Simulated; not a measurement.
# Cs2HZr6Na, r2SCAN with spin-orbit coupling: a self-consistent calculation at fixed positions

Program: an electronic-structure code (development build), plane waves with its own PAW datasets. The cell is a known structure type with other elements put in, then strained and with its atoms displaced. It was generated, and needn't be a real material.

## Input

Lengths are in Å, energies in eV and positions fractional. Keys for the starting density, mixing and convergence are left out.

```yaml
crystal:
  lattice:
    - [0.017596, 4.6075, 4.653873]
    - [4.828929, -0.03304, 4.70451]
    - [4.861761, 4.690969, -0.065873]
  atoms:
    - { symbol: Cs, position: [0.217347, 0.250945, 0.266875] }
    - { symbol: Cs, position: [0.738162, 0.772122, 0.735948] }
    - { symbol: H, position: [0.98366, 0.065561, 0.979961] }
    - { symbol: Zr, position: [0.826623, 0.192354, 0.261743] }
    - { symbol: Zr, position: [0.225859, 0.774637, 0.234665] }
    - { symbol: Zr, position: [0.252607, 0.788543, 0.726529] }
    - { symbol: Zr, position: [0.775535, 0.21947, 0.760981] }
    - { symbol: Zr, position: [0.181008, 0.249319, 0.803461] }
    - { symbol: Zr, position: [0.793707, 0.744823, 0.205009] }
    - { symbol: Na, position: [0.479803, 0.516757, 0.549005] }
kpoints:
  mp_grid: { grid: [4, 4, 3], shift: [0.5, 0.5, 0.0] }
magnetization:
  noncollinear: true
  spin_orbit: true
scf:
  occupations: { method: fermi_dirac }
hamiltonian:
  pseudopotentials: { kind: paw_fr }
  xc: r2scan
basis:
  ecutwfc: 500
```

## Result

- Free energy: -37976.0496 eV per cell, -3797.6050 eV per atom (its zero depends on the PAW datasets)
- Energy extrapolated to zero smearing: -37975.8948 eV per cell
- Valence electrons: 100
- k-points at the start of the run: 24
- Spin: spinor wavefunctions, with every site's spin moment under 0.01 μB

Electrons near each atom are the smooth valence density's integral over a sphere (radii in Å: Cs 1.40, H 0.66, Zr 1.40, Na 1.40). The spheres may overlap, only waves up to 11 Å⁻¹ are summed, and the values aren't ionic charges.

| Atom | Electrons |
|---|---|
| Cs 1 | 6.87 |
| Cs 2 | 6.83 |
| H 3 | 0.76 |
| Zr 4 | 10.27 |
| Zr 5 | 10.16 |
| Zr 6 | 10.18 |
| Zr 7 | 10.20 |
| Zr 8 | 10.29 |
| Zr 9 | 10.07 |
| Na 10 | 9.29 |

Long-wave Fourier components of the smooth valence density, as its integral over the cell times exp(-iG·r), in electrons:

| h k l | d, Å | Re | Im |
|---|---|---|---|
| 0 0 1 | 5.540 | -2.66 | 2.34 |
| 0 1 0 | 5.490 | 2.39 | 0.77 |
| 1 1 1 | 5.436 | -6.18 | 2.24 |
| 1 0 0 | 5.409 | 7.53 | -1.37 |
| 0 1 1 | 4.836 | 13.9 | -3.78 |
| 1 1 0 | 4.711 | 15.9 | -5.57 |
| 1 0 1 | 4.665 | 14.1 | -5.34 |
| 1 0 -1 | 3.380 | 4.19 | 6.26 |
| 1 1 2 | 3.375 | 0.07 | -1.99 |
| 1 2 1 | 3.370 | 1.19 | -2.61 |
| 0 1 -1 | 3.357 | 1.02 | 0.13 |
| 1 -1 0 | 3.340 | 3.26 | 7.92 |
| 2 1 1 | 3.274 | 1.18 | -6.93 |
| 0 1 2 | 2.917 | 2.06 | 3.72 |

This state isn't known to be the ground state.
